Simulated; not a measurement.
# Ag4Al4S8, a composed functional: a self-consistent calculation at fixed positions

Program: an electronic-structure code (development build), plane waves with its own PAW datasets. The cell is a slab in vacuum. It was generated, and needn't be a real material.

## Input

Lengths are in Å, energies in eV and positions fractional. Keys for the starting density, mixing and convergence are left out.

```yaml
crystal:
  lattice:
    - [6.509787, 0.0, 0.0]
    - [2.501821, -5.121644, 0.0]
    - [0.0, 0.0, 26.4127089]
  atoms:
    - { symbol: Ag, position: [0.031816, 0.999233, 0.32181478] }
    - { symbol: Ag, position: [0.513333, 0.739172, 0.51691853] }
    - { symbol: Ag, position: [0.874474, 0.039244, 0.46187658] }
    - { symbol: Ag, position: [0.369927, 0.750787, 0.64940039] }
    - { symbol: Al, position: [0.267027, 0.379461, 0.41679991] }
    - { symbol: Al, position: [0.748252, 0.135693, 0.6136993] }
    - { symbol: Al, position: [0.635231, 0.699976, 0.36463725] }
    - { symbol: Al, position: [0.128593, 0.429879, 0.55878366] }
    - { symbol: S, position: [0.938874, 0.311519, 0.39107779] }
    - { symbol: S, position: [0.440446, 0.101959, 0.57934977] }
    - { symbol: S, position: [0.551403, 0.968081, 0.42575073] }
    - { symbol: S, position: [0.043613, 0.693377, 0.6264948] }
    - { symbol: S, position: [0.197288, 0.626369, 0.49415373] }
    - { symbol: S, position: [0.663433, 0.355091, 0.67818522] }
    - { symbol: S, position: [0.353024, 0.564349, 0.35511444] }
    - { symbol: S, position: [0.797573, 0.332556, 0.54460121] }
kpoints:
  mp_grid: { grid: [3, 4, 1], shift: [0.5, 0.0, 0.0] }
magnetization:
  spin_polarized: false
scf:
  occupations: { method: fermi_dirac }
  lower_state_search: "off"
hamiltonian:
  pseudopotentials: { kind: paw }
  xc:
    exchange: { pbe: { weight: 1.0, kappa: 0.471, mu: 0.2757 } }
    correlation: pbesol
efield:
  axis: 3
  dipole_correction: true
basis:
  ecutwfc: 420
```

## Result

- Free energy: -39960.4372 eV per cell, -2497.5273 eV per atom (its zero depends on the PAW datasets)
- Energy extrapolated to zero smearing: -39960.3131 eV per cell
- Valence electrons: 136
- k-points at the start of the run: 7
- Spin: not polarised

Electrons near each atom are the smooth valence density's integral over a sphere (radii in Å: Ag 1.40, Al 1.40, S 1.32). The spheres may overlap, only waves up to 11 Å⁻¹ are summed, and the values aren't ionic charges.

| Atom | Electrons |
|---|---|
| Ag 1 | 17.92 |
| Ag 2 | 18.11 |
| Ag 3 | 18.04 |
| Ag 4 | 18.04 |
| Al 5 | 2.36 |
| Al 6 | 2.66 |
| Al 7 | 2.30 |
| Al 8 | 2.57 |
| S 9 | 5.39 |
| S 10 | 5.51 |
| S 11 | 5.51 |
| S 12 | 5.41 |
| S 13 | 5.48 |
| S 14 | 5.39 |
| S 15 | 5.46 |
| S 16 | 5.47 |

Long-wave Fourier components of the smooth valence density, as its integral over the cell times exp(-iG·r), in electrons:

| h k l | d, Å | Re | Im |
|---|---|---|---|
| 0 0 1 | 26.413 | -103 | -2.12 |
| 0 0 2 | 13.206 | 34.1 | 0.13 |
| 0 0 3 | 8.804 | 12.7 | 2.89 |
| 0 0 4 | 6.603 | -9.01 | -0.18 |
| 1 0 0 | 5.849 | -2.53 | -1.50 |
| 1 0 1 | 5.711 | 10.0 | -29.7 |
| 1 0 -1 | 5.711 | 1.59 | 22.9 |
| 1 0 2 | 5.348 | -19.7 | 42.4 |
| 1 0 -2 | 5.348 | -1.75 | -14.7 |
| 0 0 5 | 5.282 | -22.1 | -8.60 |
| 1 1 0 | 5.127 | 43.8 | -16.3 |
| 0 1 0 | 5.122 | 21.1 | 22.7 |
| 1 1 1 | 5.033 | -21.1 | 5.69 |
| 1 1 -1 | 5.033 | -32.1 | 16.6 |

This state isn't known to be the ground state.
